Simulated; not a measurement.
# Li2SnCu, PBE: a self-consistent calculation at fixed positions

Program: an electronic-structure code (development build), plane waves with its own PAW datasets. The cell matches entry 1525056 of the Crystallography Open Database, at 1.003 times its volume per atom.

## Input

Lengths are in Å, energies in eV and positions fractional. Keys for the starting density, mixing and convergence are left out.

```yaml
crystal:
  lattice:
    - [0.0, 3.143738, 3.143738]
    - [3.143738, 0.0, 3.143738]
    - [3.143738, 3.143738, 0.0]
  atoms:
    - { symbol: Li, position: [0.5, 0.5, 0.5] }
    - { symbol: Sn, position: [0.0, 0.0, 0.0] }
    - { symbol: Cu, position: [0.75, 0.75, 0.75] }
    - { symbol: Li, position: [0.25, 0.25, 0.25] }
kpoints:
  mp_grid: { grid: [5, 5, 5], shift: [0.0, 0.0, 0.0] }
magnetization:
  spin_polarized: false
scf:
  occupations: { method: fermi_dirac }
  lower_state_search: "off"
hamiltonian:
  pseudopotentials: { kind: paw }
  xc: pbe
basis:
  ecutwfc: 420
```

## Result

- Free energy: -13060.1338 eV per cell, -3265.0335 eV per atom (its zero depends on the PAW datasets)
- Energy extrapolated to zero smearing: -13060.1140 eV per cell
- Valence electrons: 39
- k-points at the start of the run: 10
- Spin: not polarised

Electrons near each atom are the smooth valence density's integral over a sphere (radii in Å: Li 1.40, Sn 1.40, Cu 1.40). The spheres may overlap, only waves up to 11 Å⁻¹ are summed, and the values aren't ionic charges.

| Atom | Electrons |
|---|---|
| Li 1 | 2.78 |
| Sn 2 | 12.37 |
| Cu 3 | 18.51 |
| Li 4 | 2.98 |

Long-wave Fourier components of the smooth valence density, as its integral over the cell times exp(-iG·r), in electrons:

| h k l | d, Å | Re | Im |
|---|---|---|---|
| 0 0 1 | 3.630 | 7.39 | 13.7 |
| 0 1 0 | 3.630 | 7.39 | 13.7 |
| 1 0 0 | 3.630 | 7.39 | 13.7 |
| 1 1 1 | 3.630 | 7.39 | -13.7 |
| 0 1 1 | 3.144 | -6.38 | 0.00 |
| 1 0 1 | 3.144 | -6.38 | 0.00 |
| 1 1 0 | 3.144 | -6.38 | 0.00 |
| 0 1 -1 | 2.223 | 21.3 | 0.00 |
| 1 0 -1 | 2.223 | 21.3 | 0.00 |
| 1 1 2 | 2.223 | 21.3 | 0.00 |
| 1 2 1 | 2.223 | 21.3 | 0.00 |
| 1 -1 0 | 2.223 | 21.3 | 0.00 |
| 2 1 1 | 2.223 | 21.3 | 0.00 |
| 0 1 2 | 1.896 | 3.37 | -9.40 |

This state isn't known to be the ground state.
